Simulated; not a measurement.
# CaMoO2, HSE06: a self-consistent calculation at fixed positions

Program: an electronic-structure code (development build), plane waves with its own PAW datasets. The cell is a known structure type with other elements put in, then strained and with its atoms displaced. It was generated, and needn't be a real material.

## Input

Lengths are in Å, energies in eV and positions fractional. Keys for the starting density, mixing and convergence are left out.

```yaml
crystal:
  lattice:
    - [0.863768, -3.034814, 0.006229]
    - [-0.005729, 1.640655, -2.767017]
    - [5.058699, 3.034449, 0.005963]
  atoms:
    - { symbol: Ca, position: [0.007853, 0.940591, 0.01541] }
    - { symbol: Mo, position: [0.488129, 0.560779, 0.496067] }
    - { symbol: O, position: [0.25741, 0.779567, 0.676702] }
    - { symbol: O, position: [0.834007, 0.182539, 0.335796] }
kpoints:
  mp_grid: { grid: [5, 4, 2], shift: [0, 0, 0] }
magnetization:
  spin_polarized: false
scf:
  occupations: { method: fermi_dirac }
hamiltonian:
  pseudopotentials: { kind: paw }
  xc: hse06
basis:
  ecutwfc: 420
```

## Result

The hybrid ran on the mesh above. Its free energy and density were then corrected to a 7×6×3 mesh, by adding the change that a PBE run showed between the two meshes.

- Free energy: -7909.2212 eV per cell, -1977.3053 eV per atom (its zero depends on the PAW datasets)
- Valence electrons: 36
- k-points at the start of the run: 22
- Spin: not polarised

Electrons near each atom are the smooth valence density's integral over a sphere (radii in Å: Ca 1.40, Mo 1.40, O 0.95). The spheres may overlap, only waves up to 11 Å⁻¹ are summed, and the values aren't ionic charges.

| Atom | Electrons |
|---|---|
| Ca 1 | 8.60 |
| Mo 2 | 13.55 |
| O 3 | 5.82 |
| O 4 | 5.88 |

Long-wave Fourier components of the smooth valence density, as its integral over the cell times exp(-iG·r), in electrons:

| h k l | d, Å | Re | Im |
|---|---|---|---|
| 0 0 1 | 5.626 | -8.74 | -0.90 |
| 0 0 2 | 2.813 | 7.54 | -0.31 |
| 0 1 0 | 2.765 | 0.75 | 4.97 |
| 1 0 0 | 2.712 | 0.05 | -1.40 |
| 1 -1 -1 | 2.711 | -1.83 | -4.42 |
| 0 1 1 | 2.651 | 3.19 | -1.66 |
| 1 -1 0 | 2.624 | 4.07 | 3.69 |
| 1 0 -1 | 2.608 | 4.04 | 2.51 |
| 0 1 -1 | 2.340 | 14.1 | 0.54 |
| 1 0 1 | 2.305 | 14.7 | -1.79 |
| 1 -1 -2 | 2.294 | 15.5 | -0.83 |
| 0 1 2 | 2.147 | 3.40 | 2.57 |
| 1 -1 1 | 2.144 | 4.37 | -6.73 |
| 1 0 -2 | 2.126 | 3.34 | -0.55 |

This state isn't known to be the ground state.
